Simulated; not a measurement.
# Cr, a composed functional: a self-consistent calculation at fixed positions

Program: an electronic-structure code (development build), plane waves with its own PAW datasets. The cell is a known structure type with other elements put in, then strained and with its atoms displaced. It was generated, and needn't be a real material.

## Input

Lengths are in Å, energies in eV and positions fractional. Keys for the starting density, mixing and convergence are left out.

```yaml
crystal:
  lattice:
    - [-1.519153, 1.517152, 1.250382]
    - [1.509697, -1.498326, 1.216099]
    - [1.524412, 1.503585, -1.227562]
  atoms:
    - { symbol: Cr, position: [0.197722, 0.160858, 0.114548], spin: 3.0 }
kpoints:
  mp_grid: { grid: [9, 9, 8], shift: [0, 0, 0] }
magnetization:
  spin_polarized: true
scf:
  occupations: { method: fermi_dirac, width: 0.0556 }
hamiltonian:
  pseudopotentials: { kind: paw }
  xc: { preset: r2scan0, exx: 0.161 }
basis:
  ecutwfc: 500
```

## Result

- Free energy: -3380.2082 eV per cell, -3380.2082 eV per atom (its zero depends on the PAW datasets)
- Energy extrapolated to zero smearing: -3380.2078 eV per cell
- Valence electrons: 14
- k-points at the start of the run: 325
- Spin: collinear
- Total spin moment of the cell: about 0.1 μB

Electrons near each atom are the smooth valence density's integral over a sphere (radii in Å: Cr 1.40). The spheres may overlap, only waves up to 11 Å⁻¹ are summed, and the values aren't ionic charges. The spin moments are the program's own, from other spheres that don't overlap.

| Atom | Electrons | Spin moment, μB |
|---|---|---|
| Cr 1 | 14.11 | 0.10 |

Long-wave Fourier components of the smooth valence density, as its integral over the cell times exp(-iG·r), in electrons:

| h k l | d, Å | Re | Im |
|---|---|---|---|
| 0 0 1 | 2.144 | 5.29 | -4.64 |
| 1 -1 0 | 2.137 | 6.81 | -1.61 |
| 1 0 0 | 1.925 | 2.00 | -5.88 |
| 1 0 -1 | 1.921 | 5.37 | -3.09 |
| 0 1 0 | 1.907 | 3.26 | -5.19 |
| 0 1 -1 | 1.896 | 5.84 | -1.75 |
| 1 -1 -1 | 1.517 | 3.95 | 2.10 |
| 1 -1 1 | 1.510 | 2.59 | -3.63 |
| 1 1 -1 | 1.233 | 0.11 | -3.01 |
| 2 -1 -1 | 1.194 | 2.03 | -1.91 |
| 2 -1 0 | 1.193 | 0.27 | -2.77 |
| 1 0 1 | 1.192 | -1.07 | -2.59 |
| 1 0 -2 | 1.189 | 2.73 | 0.55 |
| 0 1 1 | 1.189 | -0.44 | -2.74 |

This state isn't known to be the ground state.
